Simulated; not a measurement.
# InSn6Mn6, r2SCAN: a self-consistent calculation at fixed positions

Program: an electronic-structure code (development build), plane waves with its own PAW datasets. The cell is a known structure type with other elements put in, at an estimated volume. It was generated, and needn't be a real material.

## Input

Lengths are in Å, energies in eV and positions fractional. Keys for the starting density, mixing and convergence are left out.

```yaml
crystal:
  lattice:
    - [2.720632, 4.712273, 0.0]
    - [-2.720632, 4.712273, 0.0]
    - [0.0, 0.0, 8.878215]
  atoms:
    - { symbol: In, position: [0.0, 0.0, 0.0] }
    - { symbol: Sn, position: [0.3333, 0.3334, 0.5] }
    - { symbol: Sn, position: [0.6666, 0.6667, 0.5] }
    - { symbol: Sn, position: [0.3333, 0.3334, 0.0] }
    - { symbol: Sn, position: [0.6666, 0.6667, 0.0] }
    - { symbol: Sn, position: [0.0, 0.0, 0.6624] }
    - { symbol: Sn, position: [0.0, 0.0, 0.3376] }
    - { symbol: Mn, position: [0.5, 0.5, 0.7525] }
    - { symbol: Mn, position: [0.5, 0.0, 0.7525] }
    - { symbol: Mn, position: [0.0, 0.5, 0.7525] }
    - { symbol: Mn, position: [0.0, 0.5, 0.2475] }
    - { symbol: Mn, position: [0.5, 0.0, 0.2475] }
    - { symbol: Mn, position: [0.5, 0.5, 0.2475] }
kpoints:
  mp_grid: { grid: [4, 4, 2], shift: [0.0, 0.0, 0.5] }
magnetization:
  spin_polarized: false
scf:
  occupations: { method: fermi_dirac }
  lower_state_search: "off"
hamiltonian:
  pseudopotentials: { kind: paw }
  xc: r2scan
basis:
  ecutwfc: 500
```

## Result

- Free energy: -65259.7952 eV per cell, -5019.9842 eV per atom (its zero depends on the PAW datasets)
- Energy extrapolated to zero smearing: -65259.4169 eV per cell
- Valence electrons: 187
- k-points at the start of the run: 7
- Spin: not polarised

Electrons near each atom are the smooth valence density's integral over a sphere (radii in Å: In 1.40, Sn 1.40, Mn 1.40). The spheres may overlap, only waves up to 11 Å⁻¹ are summed, and the values aren't ionic charges.

| Atom | Electrons |
|---|---|
| In 1 | 11.42 |
| Sn 2 | 12.40 |
| Sn 3 | 12.40 |
| Sn 4 | 12.49 |
| Sn 5 | 12.49 |
| Sn 6 | 12.36 |
| Sn 7 | 12.36 |
| Mn 8 | 14.56 |
| Mn 9 | 14.56 |
| Mn 10 | 14.56 |
| Mn 11 | 14.56 |
| Mn 12 | 14.56 |
| Mn 13 | 14.56 |

Long-wave Fourier components of the smooth valence density, as its integral over the cell times exp(-iG·r), in electrons:

| h k l | d, Å | Re | Im |
|---|---|---|---|
| 0 0 1 | 8.878 | -0.19 | 0.00 |
| 1 1 0 | 4.712 | -15.4 | 0.00 |
| 0 1 0 | 4.712 | -15.4 | 0.01 |
| 1 0 0 | 4.712 | -15.4 | -0.01 |
| 0 0 2 | 4.439 | -32.7 | 0.00 |
| 1 1 1 | 4.162 | -1.64 | 0.00 |
| 1 1 -1 | 4.162 | -1.64 | 0.00 |
| 0 1 1 | 4.162 | -1.64 | 0.00 |
| 0 1 -1 | 4.162 | -1.64 | 0.00 |
| 1 0 1 | 4.162 | -1.64 | 0.00 |
| 1 0 -1 | 4.162 | -1.64 | 0.00 |
| 1 1 2 | 3.231 | 4.65 | 0.00 |
| 1 1 -2 | 3.231 | 4.65 | 0.00 |
| 0 1 2 | 3.231 | 4.64 | 0.01 |

This state isn't known to be the ground state.
